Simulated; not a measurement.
# Os2O4, r2SCAN: a self-consistent calculation at fixed positions

Program: an electronic-structure code (development build), plane waves with its own PAW datasets. The cell is strained, with displaced atoms. It was generated, and needn't be a real material. It carries a charge of +2 e.

## Input

Lengths are in Å, energies in eV and positions fractional. Keys for the starting density, mixing and convergence are left out.

```yaml
crystal:
  lattice:
    - [4.828862, 0.024502, -0.004025]
    - [0.024502, 4.524465, 0.027313]
    - [-0.002848, 0.019324, 3.107863]
  atoms:
    - { symbol: Os, position: [0.004327, 0.992189, 0.000133] }
    - { symbol: Os, position: [0.498946, 0.500636, 0.490382] }
    - { symbol: O, position: [0.312244, 0.315243, 0.014994] }
    - { symbol: O, position: [0.210098, 0.803465, 0.482871] }
    - { symbol: O, position: [0.695451, 0.685912, 0.013633] }
    - { symbol: O, position: [0.814541, 0.193156, 0.500008] }
kpoints:
  mp_grid: { grid: [4, 4, 6], shift: [0.0, 0.0, 0.0] }
magnetization:
  spin_polarized: false
scf:
  occupations: { method: fermi_dirac }
  lower_state_search: "off"
hamiltonian:
  pseudopotentials: { kind: paw }
  xc: r2scan
total_charge: 2
basis:
  ecutwfc: 500
```

## Result

- Free energy: -25089.9379 eV per cell, -4181.6563 eV per atom (its zero depends on the PAW datasets)
- Energy extrapolated to zero smearing: -25089.8343 eV per cell
- Valence electrons: 54
- k-points at the start of the run: 52
- Spin: not polarised

Electrons near each atom are the smooth valence density's integral over a sphere (radii in Å: Os 1.40, O 0.95). The spheres may overlap, only waves up to 11 Å⁻¹ are summed, and the values aren't ionic charges.

| Atom | Electrons |
|---|---|
| Os 1 | 14.59 |
| Os 2 | 14.86 |
| O 3 | 5.63 |
| O 4 | 5.66 |
| O 5 | 5.62 |
| O 6 | 5.61 |

Long-wave Fourier components of the smooth valence density, as the integral over the cell of the density times exp(-iG·r), in electrons:

| h k l | d, Å | Re | Im |
|---|---|---|---|
| 1 0 0 | 4.829 | -0.40 | -0.58 |
| 0 1 0 | 4.524 | -0.59 | 0.67 |
| 1 1 0 | 3.319 | 21.7 | -0.19 |
| 1 -1 0 | 3.284 | 21.0 | -0.15 |
| 0 0 1 | 3.108 | 0.03 | -1.88 |
| 1 0 -1 | 2.615 | 10.2 | -0.51 |
| 1 0 1 | 2.611 | 9.28 | 0.71 |
| 0 1 1 | 2.576 | 9.49 | 0.92 |
| 0 1 -1 | 2.547 | 8.60 | -0.26 |
| 2 0 0 | 2.414 | 2.58 | 0.89 |
| 1 1 1 | 2.277 | -11.7 | 0.40 |
| 1 -1 -1 | 2.269 | 12.3 | -0.46 |
| 0 2 0 | 2.262 | 2.57 | 0.48 |
| 1 1 -1 | 2.260 | -11.6 | 1.03 |

This state isn't known to be the ground state.
